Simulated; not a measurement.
# I6Cs2Ge2, r2SCAN: a self-consistent calculation at fixed positions

Program: an electronic-structure code (development build), plane waves with its own PAW datasets. The cell is strained, with displaced atoms. It was generated, and needn't be a real material.

## Input

Lengths are in Å, energies in eV and positions fractional. Keys for the starting density, mixing and convergence are left out.

```yaml
crystal:
  lattice:
    - [4.155165, 7.383404, 0.055917]
    - [-3.921083, 2.353305, 3.445892]
    - [4.122704, -2.387759, 7.153532]
  atoms:
    - { symbol: I, position: [0.034386, 0.995371, 0.52289], spin: 0.1 }
    - { symbol: I, position: [0.535334, 0.974565, 0.00152], spin: 0.1 }
    - { symbol: I, position: [0.260011, 0.458731, 0.233235], spin: 0.1 }
    - { symbol: I, position: [0.751008, 0.537691, 0.734872], spin: 0.1 }
    - { symbol: I, position: [0.247577, 0.447598, 0.760306], spin: 0.1 }
    - { symbol: I, position: [0.781554, 0.532223, 0.244338], spin: 0.1 }
    - { symbol: Cs, position: [0.027252, 0.008382, 0.000568], spin: 0.1 }
    - { symbol: Cs, position: [0.482728, 0.069193, 0.516901], spin: 0.1 }
    - { symbol: Ge, position: [0.010314, 0.570307, 0.533196], spin: 0.1 }
    - { symbol: Ge, position: [0.482184, 0.507098, 0.024934], spin: 0.1 }
kpoints:
  mp_grid: { grid: [2, 3, 2], shift: [0.5, 0.5, 0.5] }
magnetization:
  spin_polarized: true
scf:
  occupations: { method: fermi_dirac, width: 0.0239 }
hamiltonian:
  pseudopotentials: { kind: paw }
  xc: r2scan
basis:
  ecutwfc: 500
total_charge: -1.0
```

## Result

- Free energy: -65147.1984 eV per cell, -6514.7198 eV per atom (its zero depends on the PAW datasets)
- Energy extrapolated to zero smearing: -65147.1981 eV per cell
- Valence electrons: 149
- k-points at the start of the run: 6
- Spin: collinear
- Total spin moment of the cell: about 0.3 μB

Electrons near each atom are the smooth valence density's integral over a sphere (radii in Å: I 1.40, Cs 1.40, Ge 1.40). The spheres may overlap, only waves up to 11 Å⁻¹ are summed, and the values aren't ionic charges. The spin moments are the program's own, from other spheres that don't overlap.

| Atom | Electrons | Spin moment, μB |
|---|---|---|
| I 1 | 15.23 | 0.00 |
| I 2 | 15.17 | 0.01 |
| I 3 | 15.19 | 0.00 |
| I 4 | 15.12 | 0.00 |
| I 5 | 15.16 | 0.00 |
| I 6 | 15.12 | 0.00 |
| Cs 7 | 6.69 | 0.00 |
| Cs 8 | 6.69 | 0.00 |
| Ge 9 | 12.83 | 0.04 |
| Ge 10 | 12.70 | 0.08 |

Long-wave Fourier components of the smooth valence density, as its integral over the cell times exp(-iG·r), in electrons:

| h k l | d, Å | Re | Im |
|---|---|---|---|
| 0 0 1 | 8.580 | 2.13 | 3.54 |
| 1 0 0 | 8.470 | 2.45 | -4.49 |
| 1 0 -1 | 6.036 | -40.7 | -2.27 |
| 1 0 1 | 6.019 | -39.7 | 6.28 |
| 0 1 0 | 5.714 | -38.8 | 3.41 |
| 0 1 1 | 4.889 | -2.33 | 0.99 |
| 1 1 0 | 4.796 | -14.6 | 5.68 |
| 1 -1 0 | 4.680 | 13.5 | -5.26 |
| 0 1 -1 | 4.633 | -1.79 | -3.79 |
| 0 0 2 | 4.290 | 5.12 | -17.4 |
| 1 1 1 | 4.273 | 4.66 | -3.49 |
| 2 0 0 | 4.235 | 4.45 | -4.09 |
| 1 -1 -1 | 4.197 | 5.05 | 18.0 |
| 1 1 -1 | 4.105 | 4.13 | 1.06 |

This state isn't known to be the ground state.
